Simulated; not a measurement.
# Te3F6, RPBE: a self-consistent calculation at fixed positions

Program: an electronic-structure code (development build), plane waves with its own PAW datasets. The cell is a known structure type with other elements put in, then strained and with its atoms displaced. It was generated, and needn't be a real material.

## Input

Lengths are in Å, energies in eV and positions fractional. Keys for the starting density, mixing and convergence are left out.

```yaml
crystal:
  lattice:
    - [3.015587, 5.205722, -0.018394]
    - [-2.930478, 5.156584, -0.016502]
    - [-0.002078, -0.022121, 6.600705]
  atoms:
    - { symbol: Te, position: [0.543932, 0.4653, 0.993334] }
    - { symbol: Te, position: [0.540278, 0.983538, 0.341641] }
    - { symbol: Te, position: [0.984208, 0.547272, 0.655422] }
    - { symbol: F, position: [0.194356, 0.214765, 0.468624] }
    - { symbol: F, position: [0.818632, 0.402211, 0.843719] }
    - { symbol: F, position: [0.547308, 0.24059, 0.165926] }
    - { symbol: F, position: [0.753098, 0.817249, 0.486678] }
    - { symbol: F, position: [0.233351, 0.573829, 0.855405] }
    - { symbol: F, position: [0.414972, 0.764665, 0.162634] }
kpoints:
  mp_grid: { grid: [4, 4, 3], shift: [0.0, 0.5, 0.5] }
magnetization:
  spin_polarized: false
scf:
  occupations: { method: fermi_dirac }
  lower_state_search: "off"
hamiltonian:
  pseudopotentials: { kind: paw }
  xc: rpbe
basis:
  ecutwfc: 420
```

## Result

- Free energy: -25802.5683 eV per cell, -2866.9520 eV per atom (its zero depends on the PAW datasets)
- Energy extrapolated to zero smearing: -25802.4999 eV per cell
- Valence electrons: 90
- k-points at the start of the run: 24
- Spin: not polarised

Electrons near each atom are the smooth valence density's integral over a sphere (radii in Å: Te 1.40, F 0.96). The spheres may overlap, only waves up to 11 Å⁻¹ are summed, and the values aren't ionic charges.

| Atom | Electrons |
|---|---|
| Te 1 | 15.54 |
| Te 2 | 16.30 |
| Te 3 | 14.60 |
| F 4 | 6.75 |
| F 5 | 6.90 |
| F 6 | 6.98 |
| F 7 | 7.37 |
| F 8 | 6.84 |
| F 9 | 6.81 |

Long-wave Fourier components of the smooth valence density, as its integral over the cell times exp(-iG·r), in electrons:

| h k l | d, Å | Re | Im |
|---|---|---|---|
| 0 0 1 | 6.601 | -0.17 | -1.92 |
| 1 0 0 | 5.194 | -17.8 | 6.42 |
| 1 1 0 | 5.181 | -16.0 | 3.09 |
| 0 1 0 | 5.120 | -17.9 | 1.08 |
| 1 0 -1 | 4.089 | -17.1 | -30.8 |
| 1 1 -1 | 4.089 | 38.5 | -3.25 |
| 1 0 1 | 4.074 | -17.7 | 29.5 |
| 1 1 1 | 4.062 | 38.1 | -0.70 |
| 0 1 -1 | 4.051 | -18.7 | 24.3 |
| 0 1 1 | 4.040 | -22.1 | -33.4 |
| 0 0 2 | 3.300 | 4.01 | 4.51 |
| 2 1 0 | 3.008 | -12.9 | -5.76 |
| 1 -1 0 | 2.973 | -11.6 | -0.92 |
| 1 2 0 | 2.965 | -15.6 | -4.25 |

This state isn't known to be the ground state.
